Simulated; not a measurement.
# NH3, PBE: a self-consistent calculation at fixed positions

Program: an electronic-structure code (development build), plane waves with its own PAW datasets. The system is an isolated atom, molecule or cluster in a periodic box.

## Input

Lengths are in Å, energies in eV and positions fractional. Keys for the starting density, mixing and convergence are left out.

```yaml
crystal:
  lattice:
    - [7.90613, 0.0, 0.0]
    - [0.0, 8.840374, 0.0]
    - [0.0, 0.0, 8.941873]
  atoms:
    - { symbol: "N", position: [0.53210328, 0.514681076, 0.493661237] }
    - { symbol: H, position: [0.46789672, 0.418449728, 0.469310395] }
    - { symbol: H, position: [0.474929711, 0.569333287, 0.586300073] }
    - { symbol: H, position: [0.524403558, 0.581550272, 0.413699927] }
kpoints:
  mp_grid: { grid: [1, 1, 1], shift: [0.0, 0.0, 0.0] }
magnetization:
  spin_polarized: true
scf:
  occupations: { method: methfessel_paxton, width: 0.0266 }
hamiltonian:
  pseudopotentials: { kind: paw }
  xc: pbe
total_charge: -1
basis:
  ecutwfc: 420
```

## Result

- Free energy: -434.1126 eV per cell, -108.5282 eV per atom (its zero depends on the PAW datasets)
- Energy extrapolated to zero smearing: -434.1126 eV per cell
- Valence electrons: 9
- k-points at the start of the run: 1
- Spin: collinear, with every site's spin moment under 0.01 μB

Electrons near each atom are the smooth valence density's integral over a sphere (radii in Å: N 1.02, H 0.66). The spheres may overlap, only waves up to 11 Å⁻¹ are summed, and the values aren't ionic charges.

| Atom | Electrons |
|---|---|
| N 1 | 5.50 |
| H 2 | 0.97 |
| H 3 | 0.89 |
| H 4 | 1.15 |

Long-wave Fourier components of the smooth valence density, as its integral over the cell times exp(-iG·r), in electrons:

| h k l | d, Å | Re | Im |
|---|---|---|---|
| 0 0 1 | 8.942 | -7.36 | -0.36 |
| 0 1 0 | 8.840 | -7.29 | 0.83 |
| 1 0 0 | 7.906 | -7.33 | 0.86 |
| 0 1 1 | 6.287 | 6.73 | -0.38 |
| 0 1 -1 | 6.287 | 6.78 | -0.97 |
| 1 0 1 | 5.923 | 6.82 | -0.55 |
| 1 0 -1 | 5.923 | 6.62 | -1.19 |
| 1 1 0 | 5.893 | 6.52 | -1.63 |
| 1 -1 0 | 5.893 | 6.81 | -0.14 |
| 1 1 1 | 4.921 | -6.10 | 1.26 |
| 1 1 -1 | 4.921 | -5.97 | 1.69 |
| 1 -1 1 | 4.921 | -6.41 | -0.12 |
| 1 -1 -1 | 4.921 | -6.19 | 0.56 |
| 0 0 2 | 4.471 | 5.81 | 0.59 |

This state isn't known to be the ground state.
